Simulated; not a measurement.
# Tb2Rh2Si4, PBE: a self-consistent calculation at fixed positions

Program: an electronic-structure code (development build), plane waves with its own PAW datasets. The cell is a known structure type with other elements put in, at an estimated volume. It was generated, and needn't be a real material.

## Input

Lengths are in Å, energies in eV and positions fractional. Keys for the starting density, mixing and convergence are left out.

```yaml
crystal:
  lattice:
    - [4.242245, 0.0, 0.0]
    - [2.121122, -8.269805, 0.0]
    - [0.0, 0.0, -4.192778]
  atoms:
    - { symbol: Tb, position: [0.107, 0.786, 0.75] }
    - { symbol: Tb, position: [0.893, 0.214, 0.25] }
    - { symbol: Rh, position: [0.316, 0.368, 0.75] }
    - { symbol: Rh, position: [0.684, 0.632, 0.25] }
    - { symbol: Si, position: [0.749, 0.502, 0.75] }
    - { symbol: Si, position: [0.251, 0.498, 0.25] }
    - { symbol: Si, position: [0.457, 0.086, 0.75] }
    - { symbol: Si, position: [0.543, 0.914, 0.25] }
kpoints:
  mp_grid: { grid: [5, 2, 4], shift: [0.5, 0.5, 0.5] }
magnetization:
  spin_polarized: false
scf:
  occupations: { method: gaussian, width: 0.0883 }
  lower_state_search: "off"
hamiltonian:
  pseudopotentials: { kind: paw }
  xc: pbe
basis:
  ecutwfc: 420
```

## Result

- Free energy: -35232.5302 eV per cell, -4404.0663 eV per atom (its zero depends on the PAW datasets)
- Energy extrapolated to zero smearing: -35232.4462 eV per cell
- Valence electrons: 88
- k-points at the start of the run: 10
- Spin: not polarised

Electrons near each atom are the smooth valence density's integral over a sphere (radii in Å: Tb 1.40, Rh 1.40, Si 1.40). The spheres may overlap, only waves up to 11 Å⁻¹ are summed, and the values aren't ionic charges.

| Atom | Electrons |
|---|---|
| Tb 1 | 16.83 |
| Tb 2 | 16.83 |
| Rh 3 | 16.74 |
| Rh 4 | 16.74 |
| Si 5 | 3.82 |
| Si 6 | 3.82 |
| Si 7 | 3.42 |
| Si 8 | 3.42 |

Long-wave Fourier components of the smooth valence density, as the integral over the cell of the density times exp(-iG·r), in electrons:

| h k l | d, Å | Re | Im |
|---|---|---|---|
| 0 1 0 | 8.270 | -14.6 | 0.00 |
| 0 2 0 | 4.135 | -21.9 | 0.00 |
| 1 0 0 | 4.109 | 7.62 | 0.00 |
| 1 1 0 | 4.109 | 7.64 | 0.00 |
| 0 1 1 | 3.740 | -5.92 | 0.00 |
| 0 1 -1 | 3.740 | 5.92 | 0.00 |
| 1 -1 0 | 3.362 | 9.42 | 0.00 |
| 1 2 0 | 3.362 | 9.44 | 0.00 |
| 0 2 1 | 2.944 | -29.1 | 0.00 |
| 0 2 -1 | 2.944 | 29.1 | 0.00 |
| 1 0 1 | 2.935 | 32.0 | 0.00 |
| 1 0 -1 | 2.935 | -32.0 | 0.00 |
| 1 1 1 | 2.935 | -32.0 | 0.00 |
| 1 1 -1 | 2.935 | 32.0 | 0.00 |

This state isn't known to be the ground state. Spin polarisation was switched off, and a magnetic state may lie much lower.
